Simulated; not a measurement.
# Sc2Cu4, PBE0: a self-consistent calculation at fixed positions

Program: an electronic-structure code (development build), plane waves with its own PAW datasets. The cell is a known structure type with other elements put in, at an estimated volume. It was generated, and needn't be a real material.

## Input

Lengths are in Å, energies in eV and positions fractional. Keys for the starting density, mixing and convergence are left out.

```yaml
crystal:
  lattice:
    - [3.798049, 0.0, 0.0]
    - [0.0, 3.798049, 0.0]
    - [0.0, 0.0, 5.957763]
  atoms:
    - { symbol: Sc, position: [0.0, 0.5, 0.709] }
    - { symbol: Sc, position: [0.5, 0.0, 0.291] }
    - { symbol: Cu, position: [0.0, 0.0, 0.0] }
    - { symbol: Cu, position: [0.5, 0.5, 0.0] }
    - { symbol: Cu, position: [0.0, 0.5, 0.303] }
    - { symbol: Cu, position: [0.5, 0.0, 0.697] }
kpoints:
  mp_grid: { grid: [3, 3, 2], shift: [0, 0, 0] }
magnetization:
  spin_polarized: false
scf:
  occupations: { method: fermi_dirac }
hamiltonian:
  pseudopotentials: { kind: paw }
  xc: pbe0
basis:
  ecutwfc: 420
```

## Result

The hybrid ran on the mesh above. Its free energy and density were then corrected to a 5×5×3 mesh, by adding the change that a PBE run showed between the two meshes.

- Free energy: -30768.7236 eV per cell, -5128.1206 eV per atom (its zero depends on the PAW datasets)
- Valence electrons: 98
- k-points at the start of the run: 6
- Spin: not polarised

Electrons near each atom are the smooth valence density's integral over a sphere (radii in Å: Sc 1.40, Cu 1.40). The spheres may overlap, only waves up to 11 Å⁻¹ are summed, and the values aren't ionic charges.

| Atom | Electrons |
|---|---|
| Sc 1 | 9.78 |
| Sc 2 | 9.78 |
| Cu 3 | 18.99 |
| Cu 4 | 18.99 |
| Cu 5 | 18.86 |
| Cu 6 | 18.86 |

Long-wave Fourier components of the smooth valence density, as its integral over the cell times exp(-iG·r), in electrons:

| h k l | d, Å | Re | Im |
|---|---|---|---|
| 0 0 1 | 5.958 | 19.0 | 0.00 |
| 0 1 1 | 3.203 | 0.00 | 15.6 |
| 0 1 -1 | 3.203 | 0.00 | -15.6 |
| 1 0 1 | 3.203 | 0.00 | -15.6 |
| 1 0 -1 | 3.203 | 0.00 | 15.6 |
| 0 0 2 | 2.979 | -4.46 | 0.00 |
| 1 1 0 | 2.686 | -11.2 | 0.00 |
| 1 -1 0 | 2.686 | -11.2 | 0.00 |
| 1 1 1 | 2.448 | 37.4 | 0.00 |
| 1 1 -1 | 2.448 | 37.4 | 0.00 |
| 1 -1 1 | 2.448 | 37.4 | 0.00 |
| 1 -1 -1 | 2.448 | 37.4 | 0.00 |
| 0 1 2 | 2.344 | 0.00 | -11.0 |
| 0 1 -2 | 2.344 | 0.00 | 11.0 |

This state isn't known to be the ground state.
